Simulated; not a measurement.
# GeSmAg2, a composed functional: a self-consistent calculation at fixed positions

Program: an electronic-structure code (development build), plane waves with its own PAW datasets. The cell is a known structure type with other elements put in, then strained and with its atoms displaced. It was generated, and needn't be a real material.

## Input

Lengths are in Å, energies in eV and positions fractional. Keys for the starting density, mixing and convergence are left out.

```yaml
crystal:
  lattice:
    - [0.065888, 3.518322, 3.499324]
    - [3.571099, 0.09826, 3.466952]
    - [3.616251, 3.531102, 0.053108]
  atoms:
    - { symbol: Ge, position: [0.018653, 0.003644, 0.990229] }
    - { symbol: Sm, position: [0.527431, 0.488878, 0.531396] }
    - { symbol: Ag, position: [0.30483, 0.231997, 0.225172] }
    - { symbol: Ag, position: [0.733213, 0.772211, 0.751192] }
kpoints:
  mp_grid: { grid: [5, 5, 5], shift: [0.5, 0.0, 0.0] }
magnetization:
  spin_polarized: false
scf:
  occupations: { method: fermi_dirac }
  lower_state_search: "off"
hamiltonian:
  pseudopotentials: { kind: paw }
  xc: { exchange: rpbe, correlation: lda }
basis:
  ecutwfc: 420
```

## Result

- Free energy: -27962.4440 eV per cell, -6990.6110 eV per atom (its zero depends on the PAW datasets)
- Energy extrapolated to zero smearing: -27962.2135 eV per cell
- Valence electrons: 68
- k-points at the start of the run: 63
- Spin: not polarised

Electrons near each atom are the smooth valence density's integral over a sphere (radii in Å: Ge 1.40, Sm 1.40, Ag 1.40). The spheres may overlap, only waves up to 11 Å⁻¹ are summed, and the values aren't ionic charges.

| Atom | Electrons |
|---|---|
| Ge 1 | 12.76 |
| Sm 2 | 13.80 |
| Ag 3 | 18.15 |
| Ag 4 | 18.15 |

Long-wave Fourier components of the smooth valence density, as its integral over the cell times exp(-iG·r), in electrons:

| h k l | d, Å | Re | Im |
|---|---|---|---|
| 1 1 1 | 4.121 | 1.12 | 2.39 |
| 0 0 1 | 4.037 | 2.85 | 3.04 |
| 1 0 0 | 4.021 | -6.33 | 1.37 |
| 0 1 0 | 3.970 | 4.04 | -1.07 |
| 0 1 1 | 3.559 | -6.97 | -2.58 |
| 1 0 1 | 3.474 | -7.87 | -2.94 |
| 1 1 0 | 3.456 | -7.26 | 1.20 |
| 1 1 2 | 2.526 | 36.9 | -3.23 |
| 1 2 1 | 2.486 | 36.8 | -4.02 |
| 2 1 1 | 2.480 | 35.3 | -8.59 |
| 1 0 -1 | 2.473 | 35.5 | -5.29 |
| 1 -1 0 | 2.448 | 35.0 | -4.58 |
| 0 1 -1 | 2.420 | 35.8 | -0.75 |
| 1 2 2 | 2.163 | 5.92 | 2.15 |

A later search on this cell and these settings reached a state 5.4 meV per atom lower, so the state above isn't the ground state.
